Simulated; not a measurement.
# ErCl2O, r2SCAN: a self-consistent calculation at fixed positions

Program: an electronic-structure code (development build), plane waves with its own PAW datasets. The system is an isolated atom, molecule or cluster in a periodic box.

## Input

Lengths are in Å, energies in eV and positions fractional. Keys for the starting density, mixing and convergence are left out.

```yaml
crystal:
  lattice:
    - [14.038813, 0.0, 0.0]
    - [0.0, 14.038813, 0.0]
    - [0.0, 0.0, 14.038813]
  atoms:
    - { symbol: Er, position: [0.5, 0.5, 0.5], spin: 3 }
    - { symbol: Cl, position: [0.698399567, 0.5, 0.581505878] }
    - { symbol: Cl, position: [0.400800217, 0.671819065, 0.581505878] }
    - { symbol: O, position: [0.427335763, 0.37414185, 0.559703381] }
kpoints:
  mp_grid: { grid: [1, 1, 1], shift: [0.0, 0.0, 0.0] }
magnetization:
  spin_polarized: true
scf:
  occupations: { method: gaussian, width: 0.0281 }
hamiltonian:
  pseudopotentials: { kind: paw }
  xc: r2scan
basis:
  ecutwfc: 500
```

## Result

- Free energy: -14835.4780 eV per cell, -3708.8695 eV per atom (its zero depends on the PAW datasets)
- Energy extrapolated to zero smearing: -14835.4780 eV per cell
- Valence electrons: 42
- k-points at the start of the run: 1
- Spin: collinear
- Total spin moment of the cell: about 4.0 μB

Electrons near each atom are the smooth valence density's integral over a sphere (radii in Å: Er 1.40, Cl 1.28, O 0.95). The spheres may overlap, only waves up to 11 Å⁻¹ are summed, and the values aren't ionic charges. The spin moments are the program's own, from other spheres that don't overlap.

| Atom | Electrons | Spin moment, μB |
|---|---|---|
| Er 1 | 19.58 | 2.79 |
| Cl 2 | 6.09 | 0.07 |
| Cl 3 | 6.09 | 0.07 |
| O 4 | 5.33 | 0.90 |

Long-wave Fourier components of the smooth valence density, as its integral over the cell times exp(-iG·r), in electrons:

| h k l | d, Å | Re | Im |
|---|---|---|---|
| 0 0 1 | 14.039 | -38.7 | 9.42 |
| 0 1 0 | 14.039 | -35.3 | 1.90 |
| 1 0 0 | 14.039 | -34.1 | -0.12 |
| 0 1 1 | 9.927 | 31.5 | -7.99 |
| 0 1 -1 | 9.927 | 34.2 | 5.40 |
| 1 0 1 | 9.927 | 31.7 | -5.69 |
| 1 0 -1 | 9.927 | 32.2 | 6.29 |
| 1 1 0 | 9.927 | 30.3 | -3.83 |
| 1 -1 0 | 9.927 | 27.1 | -1.69 |
| 1 1 1 | 8.105 | -26.0 | 7.63 |
| 1 1 -1 | 8.105 | -30.9 | -1.99 |
| 1 -1 1 | 8.105 | -25.4 | 4.44 |
| 1 -1 -1 | 8.105 | -26.6 | -1.30 |
| 0 0 2 | 7.019 | 30.4 | -15.2 |

This state isn't known to be the ground state.
